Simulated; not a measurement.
# Au2Ba2Sb2, r2SCAN: a self-consistent calculation at fixed positions

Program: an electronic-structure code (development build), plane waves with its own PAW datasets. The cell matches entry 1510593 of the Crystallography Open Database, at 1.044 times its volume per atom.

## Input

Lengths are in Å, energies in eV and positions fractional. Keys for the starting density, mixing and convergence are left out.

```yaml
crystal:
  lattice:
    - [4.81418, 0.0, 0.0]
    - [-2.40709, 4.169206, 0.0]
    - [0.0, 0.0, 9.431574]
  atoms:
    - { symbol: Au, position: [0.0, 0.0, 0.0] }
    - { symbol: Au, position: [0.0, 0.0, 0.5] }
    - { symbol: Ba, position: [0.3333, 0.6667, 0.25] }
    - { symbol: Ba, position: [0.6666, 0.3333, 0.75] }
    - { symbol: Sb, position: [0.3333, 0.6667, 0.75] }
    - { symbol: Sb, position: [0.6666, 0.3333, 0.25] }
kpoints:
  mp_grid: { grid: [4, 4, 2], shift: [0.0, 0.0, 0.5] }
magnetization:
  spin_polarized: false
scf:
  occupations: { method: fermi_dirac }
  lower_state_search: "off"
hamiltonian:
  pseudopotentials: { kind: paw }
  xc: r2scan
basis:
  ecutwfc: 500
```

## Result

- Free energy: -51251.0501 eV per cell, -8541.8417 eV per atom (its zero depends on the PAW datasets)
- Energy extrapolated to zero smearing: -51250.9888 eV per cell
- Valence electrons: 88
- k-points at the start of the run: 7
- Spin: not polarised

Electrons near each atom are the smooth valence density's integral over a sphere (radii in Å: Au 1.40, Ba 1.40, Sb 1.40). The spheres may overlap, only waves up to 11 Å⁻¹ are summed, and the values aren't ionic charges.

| Atom | Electrons |
|---|---|
| Au 1 | 17.70 |
| Au 2 | 17.70 |
| Ba 3 | 7.62 |
| Ba 4 | 7.62 |
| Sb 5 | 13.30 |
| Sb 6 | 13.30 |

Long-wave Fourier components of the smooth valence density, as its integral over the cell times exp(-iG·r), in electrons:

| h k l | d, Å | Re | Im |
|---|---|---|---|
| 0 0 2 | 4.716 | -5.00 | 0.00 |
| 0 1 0 | 4.169 | 12.9 | 0.00 |
| 1 0 0 | 4.169 | 12.9 | -0.01 |
| 1 -1 0 | 4.169 | 12.9 | -0.01 |
| 0 1 1 | 3.813 | -9.88 | 0.00 |
| 0 1 -1 | 3.813 | 9.88 | 0.00 |
| 1 0 1 | 3.813 | 9.87 | 0.00 |
| 1 0 -1 | 3.813 | -9.87 | 0.00 |
| 1 -1 1 | 3.813 | -9.87 | 0.00 |
| 1 -1 -1 | 3.813 | 9.87 | 0.00 |
| 0 1 2 | 3.123 | 37.2 | 0.00 |
| 0 1 -2 | 3.123 | 37.2 | 0.00 |
| 1 0 2 | 3.123 | 37.2 | 0.00 |
| 1 0 -2 | 3.123 | 37.2 | 0.00 |

This state isn't known to be the ground state.
